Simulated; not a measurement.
# LaS, a composed functional: a self-consistent calculation at fixed positions

Program: an electronic-structure code (development build), plane waves with its own PAW datasets. The cell is a known structure type with other elements put in, at an estimated volume. It was generated, and needn't be a real material.

## Input

Lengths are in Å, energies in eV and positions fractional. Keys for the starting density, mixing and convergence are left out.

```yaml
crystal:
  lattice:
    - [0.0, 2.987385, 2.987385]
    - [2.987385, 0.0, 2.987385]
    - [2.987385, 2.987385, 0.0]
  atoms:
    - { symbol: La, position: [0.0, 0.0, 0.0] }
    - { symbol: S, position: [0.5, 0.5, 0.5] }
kpoints:
  mp_grid: { grid: [5, 5, 5], shift: [0.0, 0.0, 0.0] }
magnetization:
  spin_polarized: false
scf:
  occupations: { method: fermi_dirac }
  lower_state_search: "off"
hamiltonian:
  pseudopotentials: { kind: paw }
  xc:
    exchange: { pbe: { weight: 1.0, kappa: 0.81, mu: 0.1931 } }
    correlation: pbesol
basis:
  ecutwfc: 420
```

## Result

- Free energy: -7138.2927 eV per cell, -3569.1463 eV per atom (its zero depends on the PAW datasets)
- Energy extrapolated to zero smearing: -7138.2733 eV per cell
- Valence electrons: 17
- k-points at the start of the run: 10
- Spin: not polarised

Electrons near each atom are the smooth valence density's integral over a sphere (radii in Å: La 1.40, S 1.32). The spheres may overlap, only waves up to 11 Å⁻¹ are summed, and the values aren't ionic charges.

| Atom | Electrons |
|---|---|
| La 1 | 8.21 |
| S 2 | 5.39 |

Long-wave Fourier components of the smooth valence density, as its integral over the cell times exp(-iG·r), in electrons:

| h k l | d, Å | Re | Im |
|---|---|---|---|
| 0 0 1 | 3.450 | 1.66 | 0.00 |
| 0 1 0 | 3.450 | 1.66 | 0.00 |
| 1 0 0 | 3.450 | 1.66 | 0.00 |
| 1 1 1 | 3.450 | 1.66 | 0.00 |
| 0 1 1 | 2.987 | 6.61 | 0.00 |
| 1 0 1 | 2.987 | 6.61 | 0.00 |
| 1 1 0 | 2.987 | 6.61 | 0.00 |
| 0 1 -1 | 2.112 | 2.76 | 0.00 |
| 1 0 -1 | 2.112 | 2.76 | 0.00 |
| 1 1 2 | 2.112 | 2.76 | 0.00 |
| 1 2 1 | 2.112 | 2.76 | 0.00 |
| 1 -1 0 | 2.112 | 2.76 | 0.00 |
| 2 1 1 | 2.112 | 2.76 | 0.00 |
| 0 1 2 | 1.802 | 0.51 | 0.00 |

This state isn't known to be the ground state.
